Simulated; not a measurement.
# ReBr6K2, r2SCAN: a self-consistent calculation at fixed positions

Program: an electronic-structure code (development build), plane waves with its own PAW datasets. The cell matches entry 4124686 of the Crystallography Open Database, at 1.008 times its volume per atom.

## Input

Lengths are in Å, energies in eV and positions fractional. Keys for the starting density, mixing and convergence are left out.

```yaml
crystal:
  lattice:
    - [0.0, 5.236243, 5.236243]
    - [5.236243, 0.0, 5.236243]
    - [5.236243, 5.236243, 0.0]
  atoms:
    - { symbol: Re, position: [0.0, 0.0, 0.0] }
    - { symbol: Br, position: [0.761, 0.239, 0.239] }
    - { symbol: Br, position: [0.239, 0.761, 0.239] }
    - { symbol: Br, position: [0.239, 0.761, 0.761] }
    - { symbol: Br, position: [0.761, 0.239, 0.761] }
    - { symbol: Br, position: [0.239, 0.239, 0.761] }
    - { symbol: Br, position: [0.761, 0.761, 0.239] }
    - { symbol: K, position: [0.25, 0.25, 0.25] }
    - { symbol: K, position: [0.75, 0.75, 0.75] }
kpoints:
  mp_grid: { grid: [3, 3, 3], shift: [0.0, 0.0, 0.0] }
magnetization:
  spin_polarized: false
scf:
  occupations: { method: gaussian, width: 0.0636 }
  lower_state_search: "off"
hamiltonian:
  pseudopotentials: { kind: paw }
  xc: r2scan
basis:
  ecutwfc: 500
```

## Result

- Free energy: -30732.3517 eV per cell, -3414.7057 eV per atom (its zero depends on the PAW datasets)
- Energy extrapolated to zero smearing: -30732.3414 eV per cell
- Valence electrons: 75
- k-points at the start of the run: 4
- Spin: not polarised

Electrons near each atom are the smooth valence density's integral over a sphere (radii in Å: Re 1.40, Br 1.40, K 1.40). The spheres may overlap, only waves up to 11 Å⁻¹ are summed, and the values aren't ionic charges.

| Atom | Electrons |
|---|---|
| Re 1 | 13.52 |
| Br 2 | 6.13 |
| Br 3 | 6.13 |
| Br 4 | 6.13 |
| Br 5 | 6.13 |
| Br 6 | 6.13 |
| Br 7 | 6.13 |
| K 8 | 7.78 |
| K 9 | 7.78 |

Long-wave Fourier components of the smooth valence density, as its integral over the cell times exp(-iG·r), in electrons:

| h k l | d, Å | Re | Im |
|---|---|---|---|
| 0 0 1 | 6.046 | 15.0 | 0.00 |
| 0 1 0 | 6.046 | 15.0 | 0.00 |
| 1 0 0 | 6.046 | 15.0 | 0.00 |
| 1 1 1 | 6.046 | 15.0 | 0.00 |
| 0 1 1 | 5.236 | 8.50 | 0.00 |
| 1 0 1 | 5.236 | 8.50 | 0.00 |
| 1 1 0 | 5.236 | 8.50 | 0.00 |
| 0 1 -1 | 3.703 | 13.8 | 0.00 |
| 1 0 -1 | 3.703 | 13.8 | 0.00 |
| 1 1 2 | 3.703 | 13.8 | 0.00 |
| 1 -1 0 | 3.703 | 13.8 | 0.00 |
| 1 2 1 | 3.703 | 13.8 | 0.00 |
| 2 1 1 | 3.703 | 13.8 | 0.00 |
| 0 1 2 | 3.158 | 8.14 | 0.00 |

This state isn't known to be the ground state.
